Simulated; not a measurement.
# S8Lu4Cd2, r2SCAN: a self-consistent calculation at fixed positions

Program: an electronic-structure code (development build), plane waves with its own PAW datasets. The cell is disordered. It was generated, and needn't be a real material.

## Input

Lengths are in Å, energies in eV and positions fractional. Keys for the starting density, mixing and convergence are left out.

```yaml
crystal:
  lattice:
    - [6.93431, -0.500515, -0.37517]
    - [-1.263578, 7.781757, 0.948196]
    - [-1.217713, -0.0661, 6.4313]
  atoms:
    - { symbol: S, position: [0.809344, 0.378235, 0.959728] }
    - { symbol: S, position: [0.966396, 0.681905, 0.844324] }
    - { symbol: S, position: [0.175492, 0.500957, 0.102779] }
    - { symbol: S, position: [0.054284, 0.286835, 0.798662] }
    - { symbol: S, position: [0.592034, 0.588996, 0.791969] }
    - { symbol: S, position: [0.133298, 0.05856, 0.626024] }
    - { symbol: S, position: [0.516952, 0.441203, 0.133492] }
    - { symbol: S, position: [0.619608, 0.688802, 0.359358] }
    - { symbol: Lu, position: [0.687515, 0.987188, 0.627759] }
    - { symbol: Lu, position: [0.190741, 0.730952, 0.482866] }
    - { symbol: Lu, position: [0.37748, 0.899708, 0.018647] }
    - { symbol: Lu, position: [0.912461, 0.033586, 0.170563] }
    - { symbol: Cd, position: [0.86398, 0.363964, 0.390322] }
    - { symbol: Cd, position: [0.352037, 0.372885, 0.495518] }
kpoints:
  mp_grid: { grid: [3, 3, 3], shift: [0.5, 0.0, 0.0] }
magnetization:
  spin_polarized: false
scf:
  occupations: { method: fermi_dirac }
  lower_state_search: "off"
hamiltonian:
  pseudopotentials: { kind: paw }
  xc: r2scan
basis:
  ecutwfc: 500
```

## Result

- Free energy: -82756.6052 eV per cell, -5911.1861 eV per atom (its zero depends on the PAW datasets)
- Energy extrapolated to zero smearing: -82756.4425 eV per cell
- Valence electrons: 188
- k-points at the start of the run: 14
- Spin: not polarised

Electrons near each atom are the smooth valence density's integral over a sphere (radii in Å: S 1.32, Lu 1.40, Cd 1.40). The spheres may overlap, only waves up to 11 Å⁻¹ are summed, and the values aren't ionic charges.

| Atom | Electrons |
|---|---|
| S 1 | 5.25 |
| S 2 | 5.25 |
| S 3 | 5.23 |
| S 4 | 5.21 |
| S 5 | 5.18 |
| S 6 | 5.27 |
| S 7 | 5.18 |
| S 8 | 5.19 |
| Lu 9 | 22.63 |
| Lu 10 | 22.63 |
| Lu 11 | 22.61 |
| Lu 12 | 22.63 |
| Cd 13 | 18.71 |
| Cd 14 | 18.64 |

Long-wave Fourier components of the smooth valence density, as its integral over the cell times exp(-iG·r), in electrons:

| h k l | d, Å | Re | Im |
|---|---|---|---|
| 0 1 0 | 7.689 | 17.5 | 6.26 |
| 1 0 0 | 6.611 | 7.89 | -2.32 |
| 0 0 1 | 6.335 | -25.7 | -12.6 |
| 1 -1 0 | 5.634 | -23.3 | 29.6 |
| 1 0 -1 | 5.156 | -3.62 | 19.0 |
| 0 1 1 | 5.109 | 14.1 | 12.1 |
| 1 -1 -1 | 4.839 | -0.86 | -5.61 |
| 0 1 -1 | 4.695 | 28.9 | 0.69 |
| 1 1 0 | 4.560 | 25.2 | 3.67 |
| 1 0 1 | 4.153 | -4.51 | -13.7 |
| 1 1 -1 | 3.882 | 6.69 | -9.00 |
| 0 2 0 | 3.844 | 23.5 | 36.5 |
| 1 -1 1 | 3.776 | 1.54 | -8.94 |
| 1 -2 0 | 3.677 | -18.0 | 54.2 |

This state isn't known to be the ground state.
